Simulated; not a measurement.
# Se2F2Tb2, PBE: a self-consistent calculation at fixed positions

Program: an electronic-structure code (development build), plane waves with its own PAW datasets. The cell is a known structure type with other elements put in, then strained and with its atoms displaced. It was generated, and needn't be a real material.

## Input

Lengths are in Å, energies in eV and positions fractional. Keys for the starting density, mixing and convergence are left out.

```yaml
crystal:
  lattice:
    - [3.967334, 0.018602, 0.006538]
    - [0.018602, 3.954905, 0.011569]
    - [0.011734, 0.020764, 7.060954]
  atoms:
    - { symbol: Se, position: [0.243131, 0.265493, 0.642182] }
    - { symbol: Se, position: [0.76216, 0.730506, 0.387498] }
    - { symbol: F, position: [0.756011, 0.268089, 0.996143] }
    - { symbol: F, position: [0.201685, 0.771229, 0.998587] }
    - { symbol: Tb, position: [0.225465, 0.274694, 0.216388] }
    - { symbol: Tb, position: [0.759995, 0.685246, 0.753913] }
kpoints:
  mp_grid: { grid: [5, 5, 3], shift: [0.0, 0.0, 0.5] }
magnetization:
  spin_polarized: false
scf:
  occupations: { method: fermi_dirac }
  lower_state_search: "off"
hamiltonian:
  pseudopotentials: { kind: paw }
  xc: pbe
basis:
  ecutwfc: 420
```

## Result

- Free energy: -32441.9076 eV per cell, -5406.9846 eV per atom (its zero depends on the PAW datasets)
- Energy extrapolated to zero smearing: -32441.1037 eV per cell
- Valence electrons: 84
- k-points at the start of the run: 38
- Spin: not polarised

Electrons near each atom are the smooth valence density's integral over a sphere (radii in Å: Se 1.40, F 0.96, Tb 1.40). The spheres may overlap, only waves up to 11 Å⁻¹ are summed, and the values aren't ionic charges.

| Atom | Electrons |
|---|---|
| Se 1 | 15.15 |
| Se 2 | 15.15 |
| F 3 | 6.70 |
| F 4 | 6.69 |
| Tb 5 | 16.73 |
| Tb 6 | 16.93 |

Long-wave Fourier components of the smooth valence density, as its integral over the cell times exp(-iG·r), in electrons:

| h k l | d, Å | Re | Im |
|---|---|---|---|
| 0 0 1 | 7.061 | -3.19 | 2.54 |
| 1 0 0 | 3.967 | 6.62 | 0.42 |
| 0 1 0 | 3.955 | -10.3 | -0.97 |
| 0 0 2 | 3.530 | -13.7 | -4.17 |
| 1 0 1 | 3.463 | -6.87 | -4.96 |
| 0 1 1 | 3.459 | -5.70 | -7.05 |
| 1 0 -1 | 3.454 | 9.66 | -2.36 |
| 0 1 -1 | 3.442 | 8.53 | -0.81 |
| 1 1 0 | 2.814 | -31.9 | -3.54 |
| 1 -1 0 | 2.788 | 30.7 | -4.87 |
| 1 0 2 | 2.642 | -24.8 | 2.70 |
| 0 1 2 | 2.641 | -18.1 | 3.75 |
| 1 0 -2 | 2.633 | 23.9 | 3.20 |
| 0 1 -2 | 2.626 | 29.6 | 3.33 |

This state isn't known to be the ground state.
